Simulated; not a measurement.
# Yb2Si2O7, r2SCAN: a self-consistent calculation at fixed positions

Program: an electronic-structure code (development build), plane waves with its own PAW datasets. The cell is disordered. It was generated, and needn't be a real material.

## Input

Lengths are in Å, energies in eV and positions fractional. Keys for the starting density, mixing and convergence are left out.

```yaml
crystal:
  lattice:
    - [4.701868, 0.489612, -0.437994]
    - [0.54677, 5.749482, 0.39849]
    - [0.822309, 0.720824, 5.609946]
  atoms:
    - { symbol: Yb, position: [0.483623, 0.520525, 0.53663] }
    - { symbol: Yb, position: [0.389938, 0.964089, 0.877805] }
    - { symbol: Si, position: [0.389429, 0.09769, 0.349782] }
    - { symbol: Si, position: [0.244307, 0.484462, 0.078575] }
    - { symbol: O, position: [0.826823, 0.321239, 0.185034] }
    - { symbol: O, position: [0.952098, 0.328738, 0.871951] }
    - { symbol: O, position: [0.029774, 0.354229, 0.436598] }
    - { symbol: O, position: [0.804296, 0.649465, 0.122511] }
    - { symbol: O, position: [0.79382, 0.862966, 0.32287] }
    - { symbol: O, position: [0.816527, 0.110675, 0.47423] }
    - { symbol: O, position: [0.914569, 0.653998, 0.753375] }
kpoints:
  mp_grid: { grid: [4, 3, 3], shift: [0.0, 0.5, 0.0] }
magnetization:
  spin_polarized: false
scf:
  occupations: { method: fermi_dirac }
  lower_state_search: standard
hamiltonian:
  pseudopotentials: { kind: paw }
  xc: r2scan
basis:
  ecutwfc: 500
```

## Result

- Free energy: -32849.7596 eV per cell, -2986.3418 eV per atom (its zero depends on the PAW datasets)
- Energy extrapolated to zero smearing: -32849.6019 eV per cell
- Valence electrons: 98
- k-points at the start of the run: 19
- Spin: not polarised

Electrons near each atom are the smooth valence density's integral over a sphere (radii in Å: Yb 1.40, Si 1.40, O 0.95). The spheres may overlap, only waves up to 11 Å⁻¹ are summed, and the values aren't ionic charges.

| Atom | Electrons |
|---|---|
| Yb 1 | 21.89 |
| Yb 2 | 21.91 |
| Si 3 | 3.29 |
| Si 4 | 3.14 |
| O 5 | 5.38 |
| O 6 | 5.40 |
| O 7 | 5.52 |
| O 8 | 5.46 |
| O 9 | 5.40 |
| O 10 | 5.43 |
| O 11 | 5.37 |

Long-wave Fourier components of the smooth valence density, as its integral over the cell times exp(-iG·r), in electrons:

| h k l | d, Å | Re | Im |
|---|---|---|---|
| 0 0 1 | 5.590 | -7.51 | 8.50 |
| 0 1 0 | 5.572 | -7.68 | 1.19 |
| 1 0 0 | 4.660 | -14.2 | 4.33 |
| 0 1 1 | 4.407 | 16.7 | 9.97 |
| 1 1 0 | 3.942 | -4.16 | -18.9 |
| 1 0 1 | 3.628 | 21.3 | -18.5 |
| 0 1 -1 | 3.605 | 26.1 | -0.80 |
| 1 0 -1 | 3.533 | -8.41 | 4.90 |
| 1 1 1 | 3.501 | -16.7 | -18.5 |
| 1 -1 0 | 3.294 | -3.39 | 1.58 |
| 1 1 -1 | 2.999 | -34.2 | -10.5 |
| 1 -1 -1 | 2.968 | -33.9 | -7.10 |
| 0 0 2 | 2.795 | 12.4 | 13.3 |
| 0 2 0 | 2.786 | 21.6 | 4.95 |

This state isn't known to be the ground state.
